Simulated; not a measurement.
# I2Sr2H2, PBEsol: a self-consistent calculation at fixed positions

Program: an electronic-structure code (development build), plane waves with its own PAW datasets. The cell is a known structure type with other elements put in, at an estimated volume. It was generated, and needn't be a real material.

## Input

Lengths are in Å, energies in eV and positions fractional. Keys for the starting density, mixing and convergence are left out.

```yaml
crystal:
  lattice:
    - [4.655344, 0.0, 0.0]
    - [0.0, 4.655344, 0.0]
    - [0.0, 0.0, 7.652296]
  atoms:
    - { symbol: I, position: [0.25, 0.25, 0.6578] }
    - { symbol: I, position: [0.75, 0.75, 0.3422] }
    - { symbol: Sr, position: [0.25, 0.25, 0.1767] }
    - { symbol: Sr, position: [0.75, 0.75, 0.8233] }
    - { symbol: H, position: [0.75, 0.25, 0.0] }
    - { symbol: H, position: [0.25, 0.75, 0.0] }
kpoints:
  mp_grid: { grid: [4, 4, 3], shift: [0.5, 0.5, 0.5] }
magnetization:
  spin_polarized: false
scf:
  occupations: { method: gaussian, width: 0.1592 }
  lower_state_search: "off"
hamiltonian:
  pseudopotentials: { kind: paw }
  xc: pbesol
basis:
  ecutwfc: 420
```

## Result

- Free energy: -21887.1427 eV per cell, -3647.8571 eV per atom (its zero depends on the PAW datasets)
- Energy extrapolated to zero smearing: -21887.1427 eV per cell
- Valence electrons: 56
- k-points at the start of the run: 6
- Spin: not polarised

Electrons near each atom are the smooth valence density's integral over a sphere (radii in Å: I 1.40, Sr 1.40, H 0.66). The spheres may overlap, only waves up to 11 Å⁻¹ are summed, and the values aren't ionic charges.

| Atom | Electrons |
|---|---|
| I 1 | 15.12 |
| I 2 | 15.12 |
| Sr 3 | 7.94 |
| Sr 4 | 7.94 |
| H 5 | 0.60 |
| H 6 | 0.60 |

Long-wave Fourier components of the smooth valence density, as its integral over the cell times exp(-iG·r), in electrons:

| h k l | d, Å | Re | Im |
|---|---|---|---|
| 0 0 1 | 7.652 | -7.42 | 0.00 |
| 0 1 1 | 3.977 | 10.0 | 0.00 |
| 0 1 -1 | 3.977 | -10.0 | 0.00 |
| 1 0 1 | 3.977 | 10.0 | 0.00 |
| 1 0 -1 | 3.977 | -10.0 | 0.00 |
| 0 0 2 | 3.826 | -14.9 | 0.00 |
| 1 1 0 | 3.292 | -30.3 | 0.00 |
| 1 -1 0 | 3.292 | 30.3 | 0.00 |
| 1 1 1 | 3.024 | 8.61 | 0.00 |
| 1 1 -1 | 3.024 | 8.61 | 0.00 |
| 1 -1 1 | 3.024 | -8.61 | 0.00 |
| 1 -1 -1 | 3.024 | -8.61 | 0.00 |
| 0 1 2 | 2.956 | -25.5 | 0.00 |
| 0 1 -2 | 2.956 | 25.5 | 0.00 |

This state isn't known to be the ground state.
